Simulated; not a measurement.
# Ru2K2O8, RPBE: a self-consistent calculation at fixed positions

Program: an electronic-structure code (development build), plane waves with its own PAW datasets. The cell matches entry 1008130 of the Crystallography Open Database, at 0.991 times its volume per atom.

## Input

Lengths are in Å, energies in eV and positions fractional. Keys for the starting density, mixing and convergence are left out.

```yaml
crystal:
  lattice:
    - [0.0, 5.591546, 0.0]
    - [5.591546, 0.0, 0.0]
    - [2.795773, 2.795773, -6.475287]
  atoms:
    - { symbol: Ru, position: [0.0, 0.0, 0.0] }
    - { symbol: Ru, position: [0.75, 0.25, 0.5] }
    - { symbol: K, position: [0.5, 0.5, 0.0] }
    - { symbol: K, position: [0.25, 0.75, 0.5] }
    - { symbol: O, position: [0.19, 0.317, 0.854] }
    - { symbol: O, position: [0.067, 0.206, 0.354] }
    - { symbol: O, position: [0.956, 0.829, 0.854] }
    - { symbol: O, position: [0.579, 0.44, 0.354] }
    - { symbol: O, position: [0.56, 0.933, 0.646] }
    - { symbol: O, position: [0.683, 0.044, 0.146] }
    - { symbol: O, position: [0.794, 0.421, 0.646] }
    - { symbol: O, position: [0.171, 0.81, 0.146] }
kpoints:
  mp_grid: { grid: [4, 4, 3], shift: [0.0, 0.0, 0.0] }
magnetization:
  spin_polarized: false
scf:
  occupations: { method: fermi_dirac, width: 0.1421 }
  lower_state_search: "off"
hamiltonian:
  pseudopotentials: { kind: paw }
  xc: rpbe
basis:
  ecutwfc: 420
```

## Result

- Free energy: -19404.5409 eV per cell, -1617.0451 eV per atom (its zero depends on the PAW datasets)
- Energy extrapolated to zero smearing: -19404.2649 eV per cell
- Valence electrons: 98
- k-points at the start of the run: 26
- Spin: not polarised

Electrons near each atom are the smooth valence density's integral over a sphere (radii in Å: Ru 1.40, K 1.40, O 0.95). The spheres may overlap, only waves up to 11 Å⁻¹ are summed, and the values aren't ionic charges.

| Atom | Electrons |
|---|---|
| Ru 1 | 16.47 |
| Ru 2 | 16.47 |
| K 3 | 7.86 |
| K 4 | 7.86 |
| O 5 | 5.60 |
| O 6 | 5.60 |
| O 7 | 5.60 |
| O 8 | 5.60 |
| O 9 | 5.60 |
| O 10 | 5.60 |
| O 11 | 5.60 |
| O 12 | 5.60 |

Long-wave Fourier components of the smooth valence density, as its integral over the cell times exp(-iG·r), in electrons:

| h k l | d, Å | Re | Im |
|---|---|---|---|
| 0 1 0 | 5.133 | 10.0 | -10.0 |
| 0 1 1 | 5.133 | 10.0 | 10.0 |
| 1 0 0 | 5.133 | 10.0 | 10.0 |
| 1 0 1 | 5.133 | 10.0 | -10.0 |
| 0 1 2 | 3.417 | 12.7 | -12.7 |
| 0 1 -1 | 3.417 | 12.7 | 12.7 |
| 1 0 2 | 3.417 | 12.7 | 12.7 |
| 1 0 -1 | 3.417 | 12.7 | -12.7 |
| 1 1 0 | 3.374 | 32.3 | 0.00 |
| 1 1 2 | 3.374 | 32.3 | 0.00 |
| 1 -1 1 | 3.374 | 32.3 | 0.00 |
| 1 -1 -1 | 3.374 | 32.3 | 0.00 |
| 0 0 2 | 3.238 | 21.1 | 0.00 |
| 0 2 1 | 2.796 | 11.9 | 0.00 |

This state isn't known to be the ground state.
